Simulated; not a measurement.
# F5KTl2Mo, r2SCAN: a self-consistent calculation at fixed positions

Program: an electronic-structure code (development build), plane waves with its own PAW datasets. The cell is a crystal's, with a point defect. It was generated, and needn't be a real material.

## Input

Lengths are in Å, energies in eV and positions fractional. Keys for the starting density, mixing and convergence are left out.

```yaml
crystal:
  lattice:
    - [0.001503, 4.512621, 4.509901]
    - [4.522729, -0.005448, 4.516852]
    - [4.518318, 4.515161, -0.001037]
  atoms:
    - { symbol: F, position: [0.781212, 0.249008, 0.210808] }
    - { symbol: F, position: [0.225965, 0.785818, 0.226283] }
    - { symbol: F, position: [0.218262, 0.80316, 0.748452] }
    - { symbol: F, position: [0.21299, 0.188452, 0.803013] }
    - { symbol: F, position: [0.785082, 0.78945, 0.205248] }
    - { symbol: K, position: [0.490073, 0.510669, 0.504558] }
    - { symbol: Tl, position: [0.235501, 0.252386, 0.254938] }
    - { symbol: Tl, position: [0.74708, 0.718841, 0.758989] }
    - { symbol: Mo, position: [0.024706, 0.001338, 0.956552] }
kpoints:
  mp_grid: { grid: [4, 4, 4], shift: [0.0, 0.0, 0.0] }
magnetization:
  spin_polarized: true
  magnetic_field: 231.23
scf:
  occupations: { method: fermi_dirac }
hamiltonian:
  pseudopotentials: { kind: paw }
  xc: r2scan
total_charge: -2
basis:
  ecutwfc: 500
```

## Result

- Free energy: -33463.6644 eV per cell, -3718.1849 eV per atom (its zero depends on the PAW datasets)
- Energy extrapolated to zero smearing: -33463.6193 eV per cell
- Valence electrons: 86
- k-points at the start of the run: 36
- Spin: collinear
- Total spin moment of the cell: about 2.6 μB

Electrons near each atom are the smooth valence density's integral over a sphere (radii in Å: F 0.96, K 1.40, Tl 1.40, Mo 1.40). The spheres may overlap, only waves up to 11 Å⁻¹ are summed, and the values aren't ionic charges. The spin moments are the program's own, from other spheres that don't overlap.

| Atom | Electrons | Spin moment, μB |
|---|---|---|
| F 1 | 6.72 | 0.01 |
| F 2 | 6.75 | 0.04 |
| F 3 | 6.85 | 0.07 |
| F 4 | 6.95 | 0.09 |
| F 5 | 6.77 | 0.04 |
| K 6 | 7.94 | 0.00 |
| Tl 7 | 11.26 | -0.06 |
| Tl 8 | 11.26 | -0.07 |
| Mo 9 | 13.68 | 1.20 |

Long-wave Fourier components of the smooth valence density, as its integral over the cell times exp(-iG·r), in electrons:

| h k l | d, Å | Re | Im |
|---|---|---|---|
| 0 1 0 | 5.222 | 9.59 | 6.31 |
| 0 0 1 | 5.215 | 10.3 | -3.13 |
| 1 1 1 | 5.214 | 9.86 | -4.64 |
| 1 0 0 | 5.211 | 11.2 | -8.25 |
| 0 1 1 | 4.520 | 4.64 | 1.70 |
| 1 0 1 | 4.517 | 16.8 | 0.81 |
| 1 1 0 | 4.514 | 6.24 | -7.79 |
| 1 2 1 | 3.196 | 13.0 | 3.15 |
| 1 -1 0 | 3.196 | 23.4 | -5.48 |
| 0 1 -1 | 3.196 | 24.0 | -2.61 |
| 1 1 2 | 3.194 | 22.1 | 1.62 |
| 1 0 -1 | 3.192 | 12.5 | -0.46 |
| 2 1 1 | 3.190 | 23.6 | -0.03 |
| 0 2 1 | 2.727 | 5.00 | 9.28 |

This state isn't known to be the ground state.
